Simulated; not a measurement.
# LuAu3, r2SCAN: a self-consistent calculation at fixed positions

Program: an electronic-structure code (development build), plane waves with its own PAW datasets. The cell is a known structure type with other elements put in, at an estimated volume. It was generated, and needn't be a real material.

## Input

Lengths are in Å, energies in eV and positions fractional. Keys for the starting density, mixing and convergence are left out.

```yaml
crystal:
  lattice:
    - [4.170852, 0.0, 0.0]
    - [0.0, 4.170852, 0.0]
    - [0.0, 0.0, 4.170852]
  atoms:
    - { symbol: Lu, position: [0.0, 0.0, 0.0] }
    - { symbol: Au, position: [0.0, 0.5, 0.5] }
    - { symbol: Au, position: [0.5, 0.0, 0.5] }
    - { symbol: Au, position: [0.5, 0.5, 0.0] }
kpoints:
  mp_grid: { grid: [4, 4, 4], shift: [0.0, 0.0, 0.0] }
magnetization:
  spin_polarized: false
scf:
  occupations: { method: gaussian, width: 0.2023 }
  lower_state_search: "off"
hamiltonian:
  pseudopotentials: { kind: paw }
  xc: r2scan
basis:
  ecutwfc: 500
```

## Result

- Free energy: -54236.5437 eV per cell, -13559.1359 eV per atom (its zero depends on the PAW datasets)
- Energy extrapolated to zero smearing: -54236.5313 eV per cell
- Valence electrons: 82
- k-points at the start of the run: 10
- Spin: not polarised

Electrons near each atom are the smooth valence density's integral over a sphere (radii in Å: Lu 1.40, Au 1.40). The spheres may overlap, only waves up to 11 Å⁻¹ are summed, and the values aren't ionic charges.

| Atom | Electrons |
|---|---|
| Lu 1 | 22.93 |
| Au 2 | 17.99 |
| Au 3 | 17.99 |
| Au 4 | 17.99 |

Long-wave Fourier components of the smooth valence density, as its integral over the cell times exp(-iG·r), in electrons:

| h k l | d, Å | Re | Im |
|---|---|---|---|
| 0 0 1 | 4.171 | 5.35 | 0.00 |
| 0 1 0 | 4.171 | 5.35 | 0.00 |
| 1 0 0 | 4.171 | 5.35 | 0.00 |
| 0 1 1 | 2.949 | 5.43 | 0.00 |
| 0 1 -1 | 2.949 | 5.43 | 0.00 |
| 1 0 1 | 2.949 | 5.43 | 0.00 |
| 1 0 -1 | 2.949 | 5.43 | 0.00 |
| 1 1 0 | 2.949 | 5.43 | 0.00 |
| 1 -1 0 | 2.949 | 5.43 | 0.00 |
| 1 1 1 | 2.408 | 42.6 | 0.00 |
| 1 1 -1 | 2.408 | 42.6 | 0.00 |
| 1 -1 1 | 2.408 | 42.6 | 0.00 |
| 1 -1 -1 | 2.408 | 42.6 | 0.00 |
| 0 0 2 | 2.085 | 35.7 | 0.00 |

This state isn't known to be the ground state.
